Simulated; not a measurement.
# CoO3La, r2SCAN +U: a self-consistent calculation at fixed positions

Program: an electronic-structure code (development build), plane waves with its own PAW datasets. The cell is a known structure type with other elements put in, at an estimated volume. It was generated, and needn't be a real material.

## Input

Lengths are in Å, energies in eV and positions fractional. Keys for the starting density, mixing and convergence are left out.

```yaml
crystal:
  lattice:
    - [3.98719134, 0.0, 0.0]
    - [0.0, 3.98719134, 0.0]
    - [0.0, 0.0, 3.98719134]
  atoms:
    - { symbol: Co, position: [0.0, 0.0, 0.0], spin: 3.0 }
    - { symbol: O, position: [0.5, 0.0, 0.0] }
    - { symbol: O, position: [0.0, 0.5, 0.0] }
    - { symbol: O, position: [0.0, 0.0, 0.5] }
    - { symbol: La, position: [0.5, 0.5, 0.5] }
kpoints:
  mp_grid: { grid: [5, 5, 5], shift: [0.0, 0.0, 0.0] }
magnetization:
  spin_polarized: true
scf:
  occupations: { method: fermi_dirac }
hamiltonian:
  pseudopotentials: { kind: paw }
  xc: r2scan
  hubbard:
    sites: [{ species: Co, l: d, u_eff: 6.7 }]
    projectors: all-electron-ortho-atomic
basis:
  ecutwfc: 500
```

## Result

- Free energy: -13104.1253 eV per cell, -2620.8251 eV per atom (its zero depends on the PAW datasets)
- Energy extrapolated to zero smearing: -13104.1079 eV per cell
- Valence electrons: 46
- k-points at the start of the run: 63 (the crystal's symmetry wasn't imposed)
- Spin: collinear
- Total spin moment of the cell: about 2.0 μB

Electrons near each atom are the smooth valence density's integral over a sphere (radii in Å: Co 1.39, O 0.95, La 1.40). The spheres may overlap, only waves up to 11 Å⁻¹ are summed, and the values aren't ionic charges. The spin moments are the program's own, from other spheres that don't overlap.

| Atom | Electrons | Spin moment, μB |
|---|---|---|
| Co 1 | 16.96 | 2.36 |
| O 2 | 5.68 | -0.19 |
| O 3 | 5.68 | -0.19 |
| O 4 | 5.68 | -0.19 |
| La 5 | 7.98 | 0.01 |

Eigenvalues of the Hubbard occupation matrices (spin up; spin down):

- Co 1 3d: 0.90 0.90 1.00 1.00 1.00; 0.04 0.12 0.12 1.00 1.00

Long-wave Fourier components of the smooth valence density, as its integral over the cell times exp(-iG·r), in electrons:

| h k l | d, Å | Re | Im |
|---|---|---|---|
| 0 0 1 | 3.987 | 13.3 | 0.00 |
| 0 1 0 | 3.987 | 13.3 | 0.00 |
| 1 0 0 | 3.987 | 13.3 | 0.00 |
| 0 1 1 | 2.819 | 11.2 | 0.00 |
| 0 1 -1 | 2.819 | 11.1 | 0.00 |
| 1 0 1 | 2.819 | 11.1 | 0.00 |
| 1 0 -1 | 2.819 | 11.2 | 0.00 |
| 1 1 0 | 2.819 | 11.1 | 0.00 |
| 1 -1 0 | 2.819 | 11.2 | 0.00 |
| 1 1 1 | 2.302 | -2.46 | 0.00 |
| 1 1 -1 | 2.302 | -2.46 | 0.00 |
| 1 -1 1 | 2.302 | -2.46 | 0.00 |
| 1 -1 -1 | 2.302 | -2.42 | 0.00 |
| 0 0 2 | 1.994 | 19.9 | 0.00 |

This state isn't known to be the ground state.
